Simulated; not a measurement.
# Hf2Ge4, PBEsol: a self-consistent calculation at fixed positions

Program: an electronic-structure code (development build), plane waves with its own PAW datasets. The cell is disordered. It was generated, and needn't be a real material.

## Input

Lengths are in Å, energies in eV and positions fractional. Keys for the starting density, mixing and convergence are left out.

```yaml
crystal:
  lattice:
    - [4.691169, -0.250296, 0.351585]
    - [0.262119, 5.481039, 0.307989]
    - [0.720735, -0.946737, 4.583279]
  atoms:
    - { symbol: Hf, position: [0.959811, 0.862894, 0.654912] }
    - { symbol: Hf, position: [0.710849, 0.386297, 0.866905] }
    - { symbol: Ge, position: [0.512675, 0.654293, 0.42061] }
    - { symbol: Ge, position: [0.419764, 0.977566, 0.060848] }
    - { symbol: Ge, position: [0.309941, 0.257751, 0.528393] }
    - { symbol: Ge, position: [0.15647, 0.595551, 0.098662] }
kpoints:
  mp_grid: { grid: [4, 4, 4], shift: [0.5, 0.5, 0.0] }
magnetization:
  spin_polarized: false
scf:
  occupations: { method: cold, width: 0.1135 }
  lower_state_search: "off"
hamiltonian:
  pseudopotentials: { kind: paw }
  xc: pbesol
basis:
  ecutwfc: 420
```

## Result

- Free energy: -48208.9888 eV per cell, -8034.8315 eV per atom (its zero depends on the PAW datasets)
- Energy extrapolated to zero smearing: -48208.9883 eV per cell
- Valence electrons: 108
- k-points at the start of the run: 32
- Spin: not polarised

Electrons near each atom are the smooth valence density's integral over a sphere (radii in Å: Hf 1.40, Ge 1.40). The spheres may overlap, only waves up to 11 Å⁻¹ are summed, and the values aren't ionic charges.

| Atom | Electrons |
|---|---|
| Hf 1 | 24.02 |
| Hf 2 | 24.04 |
| Ge 3 | 13.21 |
| Ge 4 | 13.10 |
| Ge 5 | 13.09 |
| Ge 6 | 13.18 |

Long-wave Fourier components of the smooth valence density, as its integral over the cell times exp(-iG·r), in electrons:

| h k l | d, Å | Re | Im |
|---|---|---|---|
| 0 1 0 | 5.441 | -7.90 | 8.85 |
| 1 0 0 | 4.577 | -4.16 | 0.85 |
| 0 0 1 | 4.557 | 0.92 | 19.0 |
| 0 1 -1 | 3.766 | -16.2 | -11.5 |
| 1 0 1 | 3.696 | -27.5 | 23.5 |
| 1 1 0 | 3.559 | 11.5 | 5.64 |
| 1 -1 0 | 3.448 | 3.99 | -22.7 |
| 0 1 1 | 3.273 | -0.90 | -3.89 |
| 1 -1 1 | 3.192 | -19.2 | 4.87 |
| 1 1 1 | 2.938 | -4.16 | 6.22 |
| 1 0 -1 | 2.904 | 16.4 | -8.39 |
| 0 2 0 | 2.720 | -0.52 | 18.2 |
| 1 1 -1 | 2.689 | 8.63 | -23.3 |
| 0 2 -1 | 2.496 | 55.4 | 8.82 |

This state isn't known to be the ground state.
